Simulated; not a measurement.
# H8Li2As3, a composed functional: a self-consistent calculation at fixed positions

Program: an electronic-structure code (development build), plane waves with its own PAW datasets. The cell is a crystal's, with a point defect. It was generated, and needn't be a real material.

## Input

Lengths are in Å, energies in eV and positions fractional. Keys for the starting density, mixing and convergence are left out.

```yaml
crystal:
  lattice:
    - [3.629077, 4.381582, -0.014178]
    - [3.643979, -4.393993, -0.005034]
    - [0.013228, 0.005244, -5.054309]
  atoms:
    - { symbol: H, position: [0.252146, 0.721084, 0.518917] }
    - { symbol: H, position: [0.769232, 0.290795, 0.015036] }
    - { symbol: H, position: [0.727668, 0.313557, 0.455029] }
    - { symbol: H, position: [0.27148, 0.707626, 0.926093] }
    - { symbol: Li, position: [0.104855, 0.857089, 0.757065] }
    - { symbol: Li, position: [0.84446, 0.155067, 0.237373] }
    - { symbol: H, position: [0.868751, 0.699462, 0.791079] }
    - { symbol: H, position: [0.139315, 0.373194, 0.276378] }
    - { symbol: H, position: [0.624163, 0.886688, 0.269386] }
    - { symbol: H, position: [0.349067, 0.144136, 0.771405] }
    - { symbol: As, position: [0.65486, 0.912473, 0.784084] }
    - { symbol: As, position: [0.345843, 0.075771, 0.275421] }
    - { symbol: As, position: [0.059735, 0.366767, 0.737258] }
kpoints:
  mp_grid: { grid: [3, 3, 4], shift: [0.5, 0.0, 0.5] }
magnetization:
  spin_polarized: false
scf:
  occupations: { method: fermi_dirac }
  lower_state_search: "off"
hamiltonian:
  pseudopotentials: { kind: paw }
  xc: { exchange: { pbe: 0.44, rpbe: 0.56 }, correlation: lyp }
basis:
  ecutwfc: 420
```

## Result

- Free energy: -15106.0046 eV per cell, -1162.0004 eV per atom (its zero depends on the PAW datasets)
- Energy extrapolated to zero smearing: -15105.9497 eV per cell
- Valence electrons: 59
- k-points at the start of the run: 18
- Spin: not polarised

Electrons near each atom are the smooth valence density's integral over a sphere (radii in Å: H 0.66, Li 1.40, As 1.40). The spheres may overlap, only waves up to 11 Å⁻¹ are summed, and the values aren't ionic charges.

| Atom | Electrons |
|---|---|
| H 1 | 0.56 |
| H 2 | 0.61 |
| H 3 | 0.57 |
| H 4 | 0.58 |
| Li 5 | 3.37 |
| Li 6 | 3.32 |
| H 7 | 0.65 |
| H 8 | 0.56 |
| H 9 | 0.58 |
| H 10 | 0.56 |
| As 11 | 13.63 |
| As 12 | 13.54 |
| As 13 | 13.55 |

Long-wave Fourier components of the smooth valence density, as its integral over the cell times exp(-iG·r), in electrons:

| h k l | d, Å | Re | Im |
|---|---|---|---|
| 0 1 0 | 5.609 | 16.2 | -8.80 |
| 1 0 0 | 5.590 | 0.60 | -4.28 |
| 0 0 1 | 5.054 | 0.01 | 12.6 |
| 1 -1 0 | 4.388 | -9.80 | 11.3 |
| 0 1 1 | 3.760 | -5.53 | -4.92 |
| 1 0 1 | 3.759 | -11.2 | 15.2 |
| 0 1 -1 | 3.750 | 8.06 | 10.3 |
| 1 0 -1 | 3.739 | 9.52 | -7.09 |
| 1 1 0 | 3.636 | -25.7 | -5.02 |
| 1 -1 1 | 3.317 | -23.8 | 1.43 |
| 1 -1 -1 | 3.310 | 24.6 | 4.82 |
| 1 1 1 | 2.959 | -4.60 | -6.91 |
| 1 1 -1 | 2.945 | 5.17 | 10.7 |
| 0 2 0 | 2.805 | 4.86 | 10.7 |

This state isn't known to be the ground state.
